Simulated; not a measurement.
# K2Sn2Sb2, PBE: a self-consistent calculation at fixed positions

Program: an electronic-structure code (development build), plane waves with its own PAW datasets. The cell is a known structure type with other elements put in, then strained and with its atoms displaced. It was generated, and needn't be a real material.

## Input

Lengths are in Å, energies in eV and positions fractional. Keys for the starting density, mixing and convergence are left out.

```yaml
crystal:
  lattice:
    - [4.349378, -0.136978, 0.079246]
    - [-2.293316, 3.956705, -0.056921]
    - [0.247589, -0.062405, 13.148733]
  atoms:
    - { symbol: K, position: [0.498302, 0.820022, 0.019376] }
    - { symbol: K, position: [0.726915, 0.333092, 0.504274] }
    - { symbol: Sn, position: [0.029615, 0.984844, 0.302126] }
    - { symbol: Sn, position: [0.065283, 0.970596, 0.777832] }
    - { symbol: Sb, position: [0.315826, 0.655638, 0.688114] }
    - { symbol: Sb, position: [0.651014, 0.329199, 0.195925] }
kpoints:
  mp_grid: { grid: [5, 5, 2], shift: [0.0, 0.5, 0.5] }
magnetization:
  spin_polarized: false
scf:
  occupations: { method: fermi_dirac }
  lower_state_search: "off"
hamiltonian:
  pseudopotentials: { kind: paw }
  xc: pbe
basis:
  ecutwfc: 420
```

## Result

- Free energy: -28093.5424 eV per cell, -4682.2571 eV per atom (its zero depends on the PAW datasets)
- Energy extrapolated to zero smearing: -28093.5277 eV per cell
- Valence electrons: 76
- k-points at the start of the run: 25
- Spin: not polarised

Electrons near each atom are the smooth valence density's integral over a sphere (radii in Å: K 1.40, Sn 1.40, Sb 1.40). The spheres may overlap, only waves up to 11 Å⁻¹ are summed, and the values aren't ionic charges.

| Atom | Electrons |
|---|---|
| K 1 | 7.85 |
| K 2 | 7.84 |
| Sn 3 | 12.25 |
| Sn 4 | 12.32 |
| Sb 5 | 13.27 |
| Sb 6 | 13.20 |

Long-wave Fourier components of the smooth valence density, as its integral over the cell times exp(-iG·r), in electrons:

| h k l | d, Å | Re | Im |
|---|---|---|---|
| 0 0 1 | 13.142 | -2.74 | -0.54 |
| 0 0 2 | 6.571 | -25.8 | -8.18 |
| 0 0 3 | 4.381 | 3.73 | -3.53 |
| 1 -1 0 | 3.893 | -0.15 | -7.04 |
| 0 1 0 | 3.882 | 8.00 | 2.43 |
| 1 -1 1 | 3.770 | -12.5 | 0.81 |
| 0 1 -1 | 3.731 | 21.4 | 4.95 |
| 0 1 1 | 3.716 | -12.2 | 3.26 |
| 1 -1 -1 | 3.696 | 14.6 | 3.89 |
| 1 0 0 | 3.693 | 1.18 | -0.76 |
| 1 0 1 | 3.581 | 11.5 | 2.66 |
| 1 0 -1 | 3.530 | -24.9 | -1.80 |
| 1 -1 2 | 3.404 | -8.93 | 24.3 |
| 0 1 -2 | 3.354 | -8.40 | -16.1 |

This state isn't known to be the ground state.
